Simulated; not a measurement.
# NBe2, BLYP: a self-consistent calculation at fixed positions

Program: an electronic-structure code (development build), plane waves with its own PAW datasets. The system is an isolated atom, molecule or cluster in a periodic box.

## Input

Lengths are in Å, energies in eV and positions fractional. Keys for the starting density, mixing and convergence are left out.

```yaml
crystal:
  lattice:
    - [14.646626, 0.0, 0.0]
    - [0.0, 12.55148, 0.0]
    - [0.0, 0.0, 13.253063]
  atoms:
    - { symbol: "N", position: [0.488853066, 0.485447433, 0.534962231] }
    - { symbol: Be, position: [0.592639485, 0.524641142, 0.549805413] }
    - { symbol: Be, position: [0.407360515, 0.475358858, 0.450194587] }
kpoints:
  mp_grid: { grid: [1, 1, 1], shift: [0.0, 0.0, 0.0] }
magnetization:
  spin_polarized: false
scf:
  occupations: { method: gaussian, width: 0.0302 }
  lower_state_search: "off"
hamiltonian:
  pseudopotentials: { kind: paw }
  xc: blyp
basis:
  ecutwfc: 420
```

## Result

- Free energy: -565.9713 eV per cell, -188.6571 eV per atom (its zero depends on the PAW datasets)
- Energy extrapolated to zero smearing: -565.9628 eV per cell
- Valence electrons: 9
- k-points at the start of the run: 1
- Spin: not polarised

Electrons near each atom are the smooth valence density's integral over a sphere (radii in Å: N 1.02, Be 1.31). The spheres may overlap, only waves up to 11 Å⁻¹ are summed, and the values aren't ionic charges.

| Atom | Electrons |
|---|---|
| N 1 | 4.71 |
| Be 2 | 1.85 |
| Be 3 | 1.75 |

Long-wave Fourier components of the smooth valence density, as its integral over the cell times exp(-iG·r), in electrons:

| h k l | d, Å | Re | Im |
|---|---|---|---|
| 1 0 0 | 14.647 | -8.18 | -0.39 |
| 0 0 1 | 13.253 | -8.32 | 1.17 |
| 0 1 0 | 12.552 | -8.48 | -0.49 |
| 1 0 1 | 9.827 | 7.26 | -0.80 |
| 1 0 -1 | 9.827 | 7.95 | 1.51 |
| 1 1 0 | 9.531 | 7.49 | 0.86 |
| 1 -1 0 | 9.531 | 7.98 | -0.11 |
| 0 1 1 | 9.113 | 7.83 | -0.67 |
| 0 1 -1 | 9.113 | 7.86 | 1.60 |
| 1 1 1 | 7.738 | -6.69 | 0.30 |
| 1 1 -1 | 7.738 | -7.29 | -1.92 |
| 1 -1 1 | 7.738 | -7.09 | 1.23 |
| 1 -1 -1 | 7.738 | -7.73 | -1.01 |
| 2 0 0 | 7.323 | 6.33 | 0.73 |

This state isn't known to be the ground state.
